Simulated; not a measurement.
# Mo4Se8, PBE: a self-consistent calculation at fixed positions

Program: an electronic-structure code (development build), plane waves with its own PAW datasets. The cell is a known structure type with other elements put in, then strained and with its atoms displaced. It was generated, and needn't be a real material.

## Input

Lengths are in Å, energies in eV and positions fractional. Keys for the starting density, mixing and convergence are left out.

```yaml
crystal:
  lattice:
    - [6.026834, -0.005499, -0.004505]
    - [-0.00306, 3.352846, -0.001688]
    - [-0.01009, -0.006792, 13.501087]
  atoms:
    - { symbol: Mo, position: [0.557827, 0.994839, 0.977207] }
    - { symbol: Mo, position: [0.456989, 0.504105, 0.479791] }
    - { symbol: Mo, position: [0.877295, 0.459609, 0.996636] }
    - { symbol: Mo, position: [0.100619, 0.04141, 0.505351] }
    - { symbol: Se, position: [0.294477, 0.507429, 0.095271] }
    - { symbol: Se, position: [0.716308, 0.99476, 0.593532] }
    - { symbol: Se, position: [0.365705, 0.989278, 0.34766] }
    - { symbol: Se, position: [0.638848, 0.506989, 0.834765] }
    - { symbol: Se, position: [0.859252, 0.480586, 0.387596] }
    - { symbol: Se, position: [0.168553, 0.962529, 0.882006] }
    - { symbol: Se, position: [0.810056, 0.99151, 0.136032] }
    - { symbol: Se, position: [0.214728, 0.494948, 0.637914] }
kpoints:
  mp_grid: { grid: [3, 5, 2], shift: [0.5, 0.5, 0.5] }
magnetization:
  spin_polarized: false
scf:
  occupations: { method: fermi_dirac }
  lower_state_search: "off"
hamiltonian:
  pseudopotentials: { kind: paw }
  xc: pbe
basis:
  ecutwfc: 420
```

## Result

- Free energy: -63581.7770 eV per cell, -5298.4814 eV per atom (its zero depends on the PAW datasets)
- Energy extrapolated to zero smearing: -63581.7198 eV per cell
- Valence electrons: 184
- k-points at the start of the run: 15
- Spin: not polarised

Electrons near each atom are the smooth valence density's integral over a sphere (radii in Å: Mo 1.40, Se 1.40). The spheres may overlap, only waves up to 11 Å⁻¹ are summed, and the values aren't ionic charges.

| Atom | Electrons |
|---|---|
| Mo 1 | 12.75 |
| Mo 2 | 12.71 |
| Mo 3 | 12.71 |
| Mo 4 | 12.70 |
| Se 5 | 14.82 |
| Se 6 | 14.94 |
| Se 7 | 15.06 |
| Se 8 | 15.02 |
| Se 9 | 14.91 |
| Se 10 | 14.84 |
| Se 11 | 15.04 |
| Se 12 | 15.07 |

Long-wave Fourier components of the smooth valence density, as its integral over the cell times exp(-iG·r), in electrons:

| h k l | d, Å | Re | Im |
|---|---|---|---|
| 0 0 1 | 13.501 | -1.39 | 2.03 |
| 0 0 2 | 6.750 | 46.1 | 5.76 |
| 1 0 0 | 6.027 | -5.59 | 0.73 |
| 1 0 -1 | 5.506 | -2.53 | 12.8 |
| 1 0 1 | 5.500 | 0.67 | 9.00 |
| 0 0 3 | 4.500 | -1.98 | -2.08 |
| 1 0 -2 | 4.499 | 1.84 | 9.95 |
| 1 0 2 | 4.492 | 2.45 | -6.46 |
| 1 0 -3 | 3.608 | -2.01 | -4.96 |
| 1 0 3 | 3.603 | -0.29 | -3.72 |
| 0 0 4 | 3.375 | -44.8 | -12.5 |
| 0 1 0 | 3.353 | -0.25 | -0.13 |
| 0 1 -1 | 3.255 | 2.39 | 10.1 |
| 0 1 1 | 3.253 | -0.75 | -2.68 |

This state isn't known to be the ground state.
